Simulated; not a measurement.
# Sr2N2O6, r2SCAN: a self-consistent calculation at fixed positions

Program: an electronic-structure code (development build), plane waves with its own PAW datasets. The cell is a known structure type with other elements put in, then strained and with its atoms displaced. It was generated, and needn't be a real material.

## Input

Lengths are in Å, energies in eV and positions fractional. Keys for the starting density, mixing and convergence are left out.

```yaml
crystal:
  lattice:
    - [5.383745, 0.009152, -0.005524]
    - [-2.683947, 4.65442, 0.004543]
    - [-2.695339, 1.550694, 5.941617]
  atoms:
    - { symbol: Sr, position: [0.986922, 0.00802, 0.002291] }
    - { symbol: Sr, position: [0.499099, 0.5108, 0.503621] }
    - { symbol: "N", position: [0.255879, 0.737212, 0.754861] }
    - { symbol: "N", position: [0.748331, 0.236072, 0.258258] }
    - { symbol: O, position: [0.494937, 0.747594, 0.755336] }
    - { symbol: O, position: [0.249766, 0.99054, 0.754422] }
    - { symbol: O, position: [0.999536, 0.50417, 0.75204] }
    - { symbol: O, position: [0.50045, 0.2436, 0.248019] }
    - { symbol: O, position: [0.749322, 0.008952, 0.252115] }
    - { symbol: O, position: [0.991001, 0.485305, 0.249352] }
kpoints:
  mp_grid: { grid: [4, 4, 3], shift: [0.0, 0.0, 0.5] }
magnetization:
  spin_polarized: false
scf:
  occupations: { method: fermi_dirac }
  lower_state_search: "off"
hamiltonian:
  pseudopotentials: { kind: paw }
  xc: r2scan
basis:
  ecutwfc: 500
```

## Result

- Free energy: -11287.7901 eV per cell, -1128.7790 eV per atom (its zero depends on the PAW datasets)
- Energy extrapolated to zero smearing: -11287.6750 eV per cell
- Valence electrons: 66
- k-points at the start of the run: 26
- Spin: not polarised

Electrons near each atom are the smooth valence density's integral over a sphere (radii in Å: Sr 1.40, N 1.02, O 0.95). The spheres may overlap, only waves up to 11 Å⁻¹ are summed, and the values aren't ionic charges.

| Atom | Electrons |
|---|---|
| Sr 1 | 8.02 |
| Sr 2 | 8.01 |
| N 3 | 6.23 |
| N 4 | 6.40 |
| O 5 | 6.04 |
| O 6 | 5.82 |
| O 7 | 5.92 |
| O 8 | 5.90 |
| O 9 | 6.09 |
| O 10 | 5.91 |

Long-wave Fourier components of the smooth valence density, as its integral over the cell times exp(-iG·r), in electrons:

| h k l | d, Å | Re | Im |
|---|---|---|---|
| 0 0 1 | 5.938 | 0.35 | 0.09 |
| 1 0 0 | 4.514 | -0.19 | 0.63 |
| 0 1 0 | 4.506 | 0.18 | -0.21 |
| 1 -1 -1 | 4.506 | -0.26 | 0.07 |
| 1 0 -1 | 4.137 | -5.86 | 0.28 |
| 0 1 1 | 4.130 | -6.48 | -1.41 |
| 1 -1 0 | 4.122 | -6.19 | 1.97 |
| 1 -1 -2 | 3.221 | 26.6 | 1.43 |
| 1 0 1 | 3.220 | 25.9 | -0.26 |
| 0 1 -1 | 3.218 | 26.6 | 0.77 |
| 0 0 2 | 2.969 | -23.1 | 0.80 |
| 1 0 -2 | 2.834 | 0.13 | 0.23 |
| 0 1 2 | 2.831 | -0.38 | 0.67 |
| 1 -1 1 | 2.826 | 0.15 | 0.32 |

This state isn't known to be the ground state.
